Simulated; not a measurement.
# H2O2MgCl2, PBE: a self-consistent calculation at fixed positions

Program: an electronic-structure code (development build), plane waves with its own PAW datasets. The cell is a known structure type with other elements put in, at an estimated volume. It was generated, and needn't be a real material.

## Input

Lengths are in Å, energies in eV and positions fractional. Keys for the starting density, mixing and convergence are left out.

```yaml
crystal:
  lattice:
    - [3.17144, 0.0, 0.0]
    - [-1.585714, 2.746547, 0.0]
    - [0.0, 0.0, 33.349527]
  atoms:
    - { symbol: H, position: [0.66667, 0.33333, 0.38552] }
    - { symbol: O, position: [0.66667, 0.33333, 0.41882] }
    - { symbol: Mg, position: [0.0, 0.0, 0.45953] }
    - { symbol: O, position: [0.33333, 0.66667, 0.49966] }
    - { symbol: H, position: [0.33333, 0.66667, 0.53303] }
    - { symbol: Cl, position: [0.0, 0.0, 0.61502] }
    - { symbol: Cl, position: [0.66667, 0.33333, 0.61502] }
kpoints:
  mp_grid: { grid: [7, 7, 1], shift: [0.0, 0.0, 0.0] }
magnetization:
  spin_polarized: false
scf:
  occupations: { method: fermi_dirac }
  lower_state_search: "off"
hamiltonian:
  pseudopotentials: { kind: paw }
  xc: pbe
basis:
  ecutwfc: 420
```

## Result

- Free energy: -5241.0336 eV per cell, -748.7191 eV per atom (its zero depends on the PAW datasets)
- Energy extrapolated to zero smearing: -5241.0167 eV per cell
- Valence electrons: 38
- k-points at the start of the run: 8
- Spin: not polarised

Electrons near each atom are the smooth valence density's integral over a sphere (radii in Å: H 0.66, O 0.95, Mg 1.40, Cl 1.28). The spheres may overlap, only waves up to 11 Å⁻¹ are summed, and the values aren't ionic charges.

| Atom | Electrons |
|---|---|
| H 1 | 0.75 |
| O 2 | 5.69 |
| Mg 3 | 8.97 |
| O 4 | 5.69 |
| H 5 | 0.75 |
| Cl 6 | 7.80 |
| Cl 7 | 7.80 |

Long-wave Fourier components of the smooth valence density, as its integral over the cell times exp(-iG·r), in electrons:

| h k l | d, Å | Re | Im |
|---|---|---|---|
| 0 0 1 | 33.349 | -33.0 | 3.31 |
| 0 0 2 | 16.675 | 20.4 | -3.08 |
| 0 0 3 | 11.117 | -5.93 | -1.90 |
| 0 0 4 | 8.337 | -4.47 | 9.68 |
| 0 0 5 | 6.670 | 7.48 | -16.3 |
| 0 0 6 | 5.558 | -3.83 | 18.2 |
| 0 0 7 | 4.764 | -2.70 | -14.3 |
| 0 0 8 | 4.169 | 7.74 | 6.39 |
| 0 0 9 | 3.705 | -8.65 | 1.81 |
| 0 0 10 | 3.335 | 5.57 | -6.87 |
| 0 0 11 | 3.032 | -0.71 | 7.32 |
| 0 0 12 | 2.779 | -3.26 | -4.16 |
| 1 0 0 | 2.747 | 3.69 | 2.64 |
| 0 1 0 | 2.747 | 3.69 | -2.64 |

This state isn't known to be the ground state.
